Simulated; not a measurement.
# Ru2F4, PBE0: a self-consistent calculation at fixed positions

Program: an electronic-structure code (development build), plane waves with its own PAW datasets. The cell is a known structure type with other elements put in, at an estimated volume. It was generated, and needn't be a real material.

## Input

Lengths are in Å, energies in eV and positions fractional. Keys for the starting density, mixing and convergence are left out.

```yaml
crystal:
  lattice:
    - [4.600422, 0.0, 0.0]
    - [0.0, 4.600422, 0.0]
    - [0.0, 0.0, 3.064894]
  atoms:
    - { symbol: Ru, position: [0.0, 0.0, 0.0], spin: 2.0 }
    - { symbol: Ru, position: [0.5, 0.5, 0.5], spin: 2.0 }
    - { symbol: F, position: [0.303, 0.303, 0.0], spin: 0.0 }
    - { symbol: F, position: [0.197, 0.803, 0.5], spin: 0.0 }
    - { symbol: F, position: [0.697, 0.697, 0.0], spin: 0.0 }
    - { symbol: F, position: [0.803, 0.197, 0.5], spin: 0.0 }
kpoints:
  mp_grid: { grid: [2, 2, 4], shift: [0, 0, 0] }
magnetization:
  spin_polarized: true
scf:
  occupations: { method: fermi_dirac }
hamiltonian:
  pseudopotentials: { kind: paw }
  xc: pbe0
basis:
  ecutwfc: 420
```

## Result

The hybrid ran on the mesh above. Its free energy and density were then corrected to a 4×4×6 mesh, by adding the change that a PBE run showed between the two meshes.

- Free energy: -14988.5769 eV per cell, -2498.0961 eV per atom (its zero depends on the PAW datasets)
- Valence electrons: 60
- k-points at the start of the run: 9
- Spin: collinear, with every site's spin moment under 0.01 μB

Electrons near each atom are the smooth valence density's integral over a sphere (radii in Å: Ru 1.40, F 0.96). The spheres may overlap, only waves up to 11 Å⁻¹ are summed, and the values aren't ionic charges.

| Atom | Electrons |
|---|---|
| Ru 1 | 15.70 |
| Ru 2 | 15.70 |
| F 3 | 6.88 |
| F 4 | 6.88 |
| F 5 | 6.88 |
| F 6 | 6.88 |

Long-wave Fourier components of the smooth valence density, as its integral over the cell times exp(-iG·r), in electrons:

| h k l | d, Å | Re | Im |
|---|---|---|---|
| 1 1 0 | 3.253 | 22.9 | 0.00 |
| 1 -1 0 | 3.253 | 22.9 | 0.00 |
| 0 1 1 | 2.551 | 10.1 | 0.00 |
| 0 1 -1 | 2.551 | 10.1 | 0.00 |
| 1 0 1 | 2.551 | 10.1 | 0.00 |
| 1 0 -1 | 2.551 | 10.1 | 0.00 |
| 0 2 0 | 2.300 | 0.23 | 0.00 |
| 2 0 0 | 2.300 | 0.23 | 0.00 |
| 1 1 1 | 2.231 | -15.8 | 0.00 |
| 1 1 -1 | 2.231 | -15.8 | 0.00 |
| 1 -1 1 | 2.231 | 15.8 | 0.00 |
| 1 -1 -1 | 2.231 | 15.8 | 0.00 |
| 1 2 0 | 2.057 | 9.57 | 0.00 |
| 1 -2 0 | 2.057 | -9.57 | 0.00 |

This state isn't known to be the ground state.
